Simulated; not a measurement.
# Bi2O4ClGd, LDA: a self-consistent calculation at fixed positions

Program: an electronic-structure code (development build), plane waves with its own PAW datasets. The cell is a slab in vacuum. It was generated, and needn't be a real material.

## Input

Lengths are in Å, energies in eV and positions fractional. Keys for the starting density, mixing and convergence are left out.

```yaml
crystal:
  lattice:
    - [3.964741, 0.0, 0.0]
    - [0.206505, -8.831469, 0.0]
    - [0.0, 0.0, 19.03293923]
  atoms:
    - { symbol: Bi, position: [0.542816, 0.715633, 0.55340581] }
    - { symbol: Bi, position: [0.528968, 0.282753, 0.55228854] }
    - { symbol: O, position: [0.526976, 0.845356, 0.4472207] }
    - { symbol: O, position: [0.043586, 0.840262, 0.55248824] }
    - { symbol: O, position: [0.522614, 0.153123, 0.44659419] }
    - { symbol: O, position: [0.048751, 0.151151, 0.55132919] }
    - { symbol: Cl, position: [0.016888, 0.493937, 0.44772582] }
    - { symbol: Gd, position: [0.015234, 0.995854, 0.44660854] }
kpoints:
  mp_grid: { grid: [5, 2, 1], shift: [0.5, 0.0, 0.0] }
magnetization:
  spin_polarized: false
scf:
  occupations: { method: fermi_dirac }
  lower_state_search: "off"
hamiltonian:
  pseudopotentials: { kind: paw }
  xc: lda
efield:
  axis: 3
  dipole_correction: true
  amplitude: -0.017
basis:
  ecutwfc: 420
```

## Result

- Free energy: -36556.4876 eV per cell, -4569.5610 eV per atom (its zero depends on the PAW datasets)
- Energy extrapolated to zero smearing: -36556.0371 eV per cell
- Valence electrons: 79
- k-points at the start of the run: 6
- Spin: not polarised

Electrons near each atom are the smooth valence density's integral over a sphere (radii in Å: Bi 1.40, O 0.95, Cl 1.28, Gd 1.40). The spheres may overlap, only waves up to 11 Å⁻¹ are summed, and the values aren't ionic charges.

| Atom | Electrons |
|---|---|
| Bi 1 | 12.61 |
| Bi 2 | 12.59 |
| O 3 | 5.50 |
| O 4 | 5.53 |
| O 5 | 5.48 |
| O 6 | 5.51 |
| Cl 7 | 6.03 |
| Gd 8 | 15.75 |

Long-wave Fourier components of the smooth valence density, as its integral over the cell times exp(-iG·r), in electrons:

| h k l | d, Å | Re | Im |
|---|---|---|---|
| 0 0 1 | 19.033 | -73.6 | 1.36 |
| 0 0 2 | 9.517 | 58.8 | -2.32 |
| 0 1 0 | 8.832 | 17.5 | 0.35 |
| 0 1 1 | 8.011 | -16.6 | -5.21 |
| 0 1 -1 | 8.011 | -16.3 | 4.63 |
| 0 1 2 | 6.473 | 13.6 | 9.14 |
| 0 1 -2 | 6.473 | 13.2 | -8.85 |
| 0 0 3 | 6.344 | -37.9 | 2.69 |
| 0 1 3 | 5.153 | -9.08 | -11.6 |
| 0 1 -3 | 5.153 | -8.75 | 11.7 |
| 0 0 4 | 4.758 | 15.3 | -2.54 |
| 0 2 0 | 4.416 | -8.64 | 0.63 |
| 0 2 1 | 4.301 | 8.49 | -12.7 |
| 0 2 -1 | 4.301 | 7.60 | 11.5 |

This state isn't known to be the ground state.
